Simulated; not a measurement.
# Ge8Li4Ca4, r2SCAN: a self-consistent calculation at fixed positions

Program: an electronic-structure code (development build), plane waves with its own PAW datasets. The cell is a known structure type with other elements put in, at an estimated volume. It was generated, and needn't be a real material.

## Input

Lengths are in Å, energies in eV and positions fractional. Keys for the starting density, mixing and convergence are left out.

```yaml
crystal:
  lattice:
    - [8.121986, 0.0, 0.0]
    - [0.0, 3.867612, 0.0]
    - [0.0, 0.0, 10.880205]
  atoms:
    - { symbol: Ge, position: [0.23, 0.25, 0.431] }
    - { symbol: Ge, position: [0.27, 0.75, 0.931] }
    - { symbol: Ge, position: [0.73, 0.25, 0.069] }
    - { symbol: Ge, position: [0.77, 0.75, 0.569] }
    - { symbol: Li, position: [0.998, 0.25, 0.613] }
    - { symbol: Li, position: [0.502, 0.75, 0.113] }
    - { symbol: Li, position: [0.498, 0.25, 0.887] }
    - { symbol: Li, position: [0.002, 0.75, 0.387] }
    - { symbol: Ge, position: [0.664, 0.25, 0.674] }
    - { symbol: Ge, position: [0.836, 0.75, 0.174] }
    - { symbol: Ge, position: [0.164, 0.25, 0.826] }
    - { symbol: Ge, position: [0.336, 0.75, 0.326] }
    - { symbol: Ca, position: [0.135, 0.25, 0.136] }
    - { symbol: Ca, position: [0.365, 0.75, 0.636] }
    - { symbol: Ca, position: [0.635, 0.25, 0.364] }
    - { symbol: Ca, position: [0.865, 0.75, 0.864] }
kpoints:
  mp_grid: { grid: [3, 5, 2], shift: [0.5, 0.0, 0.0] }
magnetization:
  spin_polarized: false
scf:
  occupations: { method: gaussian, width: 0.0765 }
  lower_state_search: "off"
hamiltonian:
  pseudopotentials: { kind: paw }
  xc: r2scan
basis:
  ecutwfc: 500
```

## Result

- Free energy: -42539.4527 eV per cell, -2658.7158 eV per atom (its zero depends on the PAW datasets)
- Energy extrapolated to zero smearing: -42539.4433 eV per cell
- Valence electrons: 164
- k-points at the start of the run: 12
- Spin: not polarised

Electrons near each atom are the smooth valence density's integral over a sphere (radii in Å: Ge 1.40, Li 1.40, Ca 1.40). The spheres may overlap, only waves up to 11 Å⁻¹ are summed, and the values aren't ionic charges.

| Atom | Electrons |
|---|---|
| Ge 1 | 13.13 |
| Ge 2 | 13.13 |
| Ge 3 | 13.13 |
| Ge 4 | 13.13 |
| Li 5 | 2.74 |
| Li 6 | 2.74 |
| Li 7 | 2.74 |
| Li 8 | 2.74 |
| Ge 9 | 13.15 |
| Ge 10 | 13.15 |
| Ge 11 | 13.15 |
| Ge 12 | 13.15 |
| Ca 13 | 8.40 |
| Ca 14 | 8.40 |
| Ca 15 | 8.40 |
| Ca 16 | 8.40 |

Long-wave Fourier components of the smooth valence density, as its integral over the cell times exp(-iG·r), in electrons:

| h k l | d, Å | Re | Im |
|---|---|---|---|
| 1 0 1 | 6.508 | 13.2 | 0.00 |
| 1 0 -1 | 6.508 | 13.2 | 0.00 |
| 0 0 2 | 5.440 | 0.53 | 0.00 |
| 1 0 2 | 4.520 | 46.4 | 0.00 |
| 1 0 -2 | 4.520 | -46.4 | 0.00 |
| 2 0 0 | 4.061 | -59.4 | 0.00 |
| 2 0 1 | 3.805 | 9.61 | 0.00 |
| 2 0 -1 | 3.805 | -9.61 | 0.00 |
| 0 1 1 | 3.644 | 6.46 | 0.00 |
| 0 1 -1 | 3.644 | -6.46 | 0.00 |
| 1 1 1 | 3.325 | 9.15 | 0.00 |
| 1 1 -1 | 3.325 | 9.15 | 0.00 |
| 1 -1 1 | 3.325 | -9.15 | 0.00 |
| 1 -1 -1 | 3.325 | -9.15 | 0.00 |

This state isn't known to be the ground state.
